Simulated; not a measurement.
# CdSnNa2S4, LDA: a self-consistent calculation at fixed positions

Program: an electronic-structure code (development build), plane waves with its own PAW datasets. The cell is disordered. It was generated, and needn't be a real material.

## Input

Lengths are in Å, energies in eV and positions fractional. Keys for the starting density, mixing and convergence are left out.

```yaml
crystal:
  lattice:
    - [5.369604, 1.29367, 0.694953]
    - [-0.912906, 6.567051, -0.788858]
    - [-0.258396, 0.17184, 6.263735]
  atoms:
    - { symbol: Cd, position: [0.839529, 0.629056, 0.635504] }
    - { symbol: Sn, position: [0.36642, 0.375624, 0.21244] }
    - { symbol: Na, position: [0.505183, 0.872793, 0.082947] }
    - { symbol: Na, position: [0.72583, 0.135436, 0.534202] }
    - { symbol: S, position: [0.860475, 0.50404, 0.161559] }
    - { symbol: S, position: [0.330109, 0.781846, 0.57888] }
    - { symbol: S, position: [0.013125, 0.000119, 0.910359] }
    - { symbol: S, position: [0.217142, 0.324299, 0.758291] }
kpoints:
  mp_grid: { grid: [3, 3, 3], shift: [0.5, 0.5, 0.5] }
magnetization:
  spin_polarized: false
scf:
  occupations: { method: fermi_dirac }
  lower_state_search: "off"
hamiltonian:
  pseudopotentials: { kind: paw }
  xc: lda
basis:
  ecutwfc: 420
```

## Result

- Free energy: -20408.3473 eV per cell, -2551.0434 eV per atom (its zero depends on the PAW datasets)
- Energy extrapolated to zero smearing: -20408.2560 eV per cell
- Valence electrons: 76
- k-points at the start of the run: 14
- Spin: not polarised

Electrons near each atom are the smooth valence density's integral over a sphere (radii in Å: Cd 1.40, Sn 1.40, Na 1.40, S 1.32). The spheres may overlap, only waves up to 11 Å⁻¹ are summed, and the values aren't ionic charges.

| Atom | Electrons |
|---|---|
| Cd 1 | 18.49 |
| Sn 2 | 11.94 |
| Na 3 | 8.17 |
| Na 4 | 8.14 |
| S 5 | 5.02 |
| S 6 | 4.95 |
| S 7 | 4.94 |
| S 8 | 4.94 |

Long-wave Fourier components of the smooth valence density, as the integral over the cell of the density times exp(-iG·r), in electrons:

| h k l | d, Å | Re | Im |
|---|---|---|---|
| 0 1 0 | 6.625 | -11.3 | 4.94 |
| 0 0 1 | 6.218 | -7.17 | 5.34 |
| 1 0 0 | 5.521 | -1.00 | 8.72 |
| 0 1 -1 | 4.762 | 16.6 | -5.06 |
| 1 1 0 | 4.444 | -16.6 | 2.65 |
| 1 0 1 | 4.348 | -16.7 | 3.03 |
| 0 1 1 | 4.336 | -4.36 | -1.54 |
| 1 -1 0 | 4.064 | 3.43 | -5.23 |
| 1 0 -1 | 3.939 | 4.52 | -28.9 |
| 1 1 1 | 3.644 | 5.66 | -10.4 |
| 1 -1 1 | 3.625 | 14.5 | 7.60 |
| 1 1 -1 | 3.587 | -5.65 | 0.38 |
| 0 2 0 | 3.313 | -0.39 | -2.05 |
| 1 -1 -1 | 3.216 | -2.93 | 8.51 |

This state isn't known to be the ground state.
